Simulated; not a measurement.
# F6YCl2K, a composed functional: a self-consistent calculation at fixed positions

Program: an electronic-structure code (development build), plane waves with its own PAW datasets. The cell is a known structure type with other elements put in, then strained and with its atoms displaced. It was generated, and needn't be a real material.

## Input

Lengths are in Å, energies in eV and positions fractional. Keys for the starting density, mixing and convergence are left out.

```yaml
crystal:
  lattice:
    - [0.028659, 4.238718, 4.282649]
    - [4.349869, -0.047919, 4.359227]
    - [4.33664, 4.302068, -0.034691]
  atoms:
    - { symbol: F, position: [0.717813, 0.245939, 0.278226] }
    - { symbol: F, position: [0.250191, 0.766829, 0.230706] }
    - { symbol: F, position: [0.231102, 0.732964, 0.756504] }
    - { symbol: F, position: [0.729645, 0.277981, 0.761924] }
    - { symbol: F, position: [0.263621, 0.243805, 0.748006] }
    - { symbol: F, position: [0.722181, 0.759873, 0.272513] }
    - { symbol: "Y", position: [0.012517, 0.987374, 0.988622] }
    - { symbol: Cl, position: [0.204879, 0.281666, 0.243746] }
    - { symbol: Cl, position: [0.743749, 0.744484, 0.759632] }
    - { symbol: K, position: [0.506145, 0.52226, 0.488444] }
kpoints:
  mp_grid: { grid: [4, 4, 4], shift: [0.5, 0.0, 0.5] }
magnetization:
  spin_polarized: false
scf:
  occupations: { method: fermi_dirac, width: 0.0577 }
  lower_state_search: "off"
hamiltonian:
  pseudopotentials: { kind: paw }
  xc: { exchange: slater, correlation: pbe }
basis:
  ecutwfc: 420
```

## Result

- Free energy: -11934.4348 eV per cell, -1193.4435 eV per atom (its zero depends on the PAW datasets)
- Energy extrapolated to zero smearing: -11934.3025 eV per cell
- Valence electrons: 76
- k-points at the start of the run: 32
- Spin: not polarised

Electrons near each atom are the smooth valence density's integral over a sphere (radii in Å: F 0.96, Y 1.40, Cl 1.28, K 1.40). The spheres may overlap, only waves up to 11 Å⁻¹ are summed, and the values aren't ionic charges.

| Atom | Electrons |
|---|---|
| F 1 | 6.53 |
| F 2 | 6.63 |
| F 3 | 6.62 |
| F 4 | 6.58 |
| F 5 | 6.55 |
| F 6 | 6.60 |
| Y 7 | 9.08 |
| Cl 8 | 5.68 |
| Cl 9 | 5.68 |
| K 10 | 8.60 |

Long-wave Fourier components of the smooth valence density, as its integral over the cell times exp(-iG·r), in electrons:

| h k l | d, Å | Re | Im |
|---|---|---|---|
| 0 1 0 | 5.041 | -0.74 | 1.75 |
| 0 0 1 | 5.021 | 0.69 | 0.23 |
| 1 1 1 | 4.967 | 0.18 | 1.11 |
| 1 0 0 | 4.924 | -1.06 | -0.38 |
| 1 1 0 | 4.337 | 16.3 | -0.48 |
| 0 1 1 | 4.329 | 16.4 | -0.34 |
| 1 0 1 | 4.293 | 16.8 | -1.94 |
| 0 1 -1 | 3.091 | 6.23 | 1.61 |
| 1 2 1 | 3.079 | 6.23 | -4.19 |
| 1 1 2 | 3.054 | 6.38 | 0.18 |
| 1 0 -1 | 3.049 | 6.74 | -3.86 |
| 1 -1 0 | 3.042 | 5.93 | -1.39 |
| 2 1 1 | 3.013 | 5.48 | 3.48 |
| 1 2 0 | 2.637 | 0.71 | 1.66 |

This state isn't known to be the ground state.
